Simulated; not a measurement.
# H2Te4, r2SCAN with spin-orbit coupling: a self-consistent calculation at fixed positions

Program: an electronic-structure code (development build), plane waves with its own PAW datasets. The cell is a known structure type with other elements put in, at an estimated volume. It was generated, and needn't be a real material.

## Input

Lengths are in Å, energies in eV and positions fractional. Keys for the starting density, mixing and convergence are left out.

```yaml
crystal:
  lattice:
    - [1.665542, 2.884803, 0.0]
    - [-1.665542, 2.884803, 0.0]
    - [0.0, 0.0, 13.230411]
  atoms:
    - { symbol: H, position: [0.33333, 0.33334, 0.25] }
    - { symbol: H, position: [0.66666, 0.66667, 0.75] }
    - { symbol: Te, position: [0.33333, 0.33334, 0.621] }
    - { symbol: Te, position: [0.66666, 0.66667, 0.121] }
    - { symbol: Te, position: [0.33333, 0.33334, 0.879] }
    - { symbol: Te, position: [0.66667, 0.66667, 0.379] }
kpoints:
  mp_grid: { grid: [6, 6, 2], shift: [0.0, 0.0, 0.0] }
magnetization:
  noncollinear: true
  spin_orbit: true
scf:
  occupations: { method: fermi_dirac }
hamiltonian:
  pseudopotentials: { kind: paw_fr }
  xc: r2scan
basis:
  ecutwfc: 500
```

## Result

- Free energy: -27960.3455 eV per cell, -4660.0576 eV per atom (its zero depends on the PAW datasets)
- Energy extrapolated to zero smearing: -27960.2693 eV per cell
- Valence electrons: 66
- k-points at the start of the run: 14
- Spin: spinor wavefunctions, with every site's spin moment under 0.01 μB

Electrons near each atom are the smooth valence density's integral over a sphere (radii in Å: H 0.66, Te 1.40). The spheres may overlap, only waves up to 11 Å⁻¹ are summed, and the values aren't ionic charges.

| Atom | Electrons |
|---|---|
| H 1 | 0.49 |
| H 2 | 0.49 |
| Te 3 | 13.90 |
| Te 4 | 13.90 |
| Te 5 | 13.90 |
| Te 6 | 13.90 |

Long-wave Fourier components of the smooth valence density, as its integral over the cell times exp(-iG·r), in electrons:

| h k l | d, Å | Re | Im |
|---|---|---|---|
| 0 0 2 | 6.615 | 1.00 | 0.00 |
| 0 0 4 | 3.308 | -38.7 | 0.00 |
| 0 1 0 | 2.885 | -18.6 | 0.00 |
| 1 0 0 | 2.885 | -18.6 | 0.00 |
| 1 1 0 | 2.885 | -18.6 | 0.00 |
| 1 1 1 | 2.819 | -20.0 | 0.00 |
| 1 1 -1 | 2.819 | 20.0 | 0.00 |
| 0 1 1 | 2.819 | 20.0 | 0.00 |
| 0 1 -1 | 2.819 | -20.0 | 0.00 |
| 1 0 1 | 2.819 | 20.0 | 0.00 |
| 1 0 -1 | 2.819 | -20.0 | 0.00 |
| 1 1 2 | 2.644 | -0.28 | 0.00 |
| 1 1 -2 | 2.644 | -0.28 | 0.00 |
| 0 1 2 | 2.644 | -0.28 | 0.00 |

This state isn't known to be the ground state.
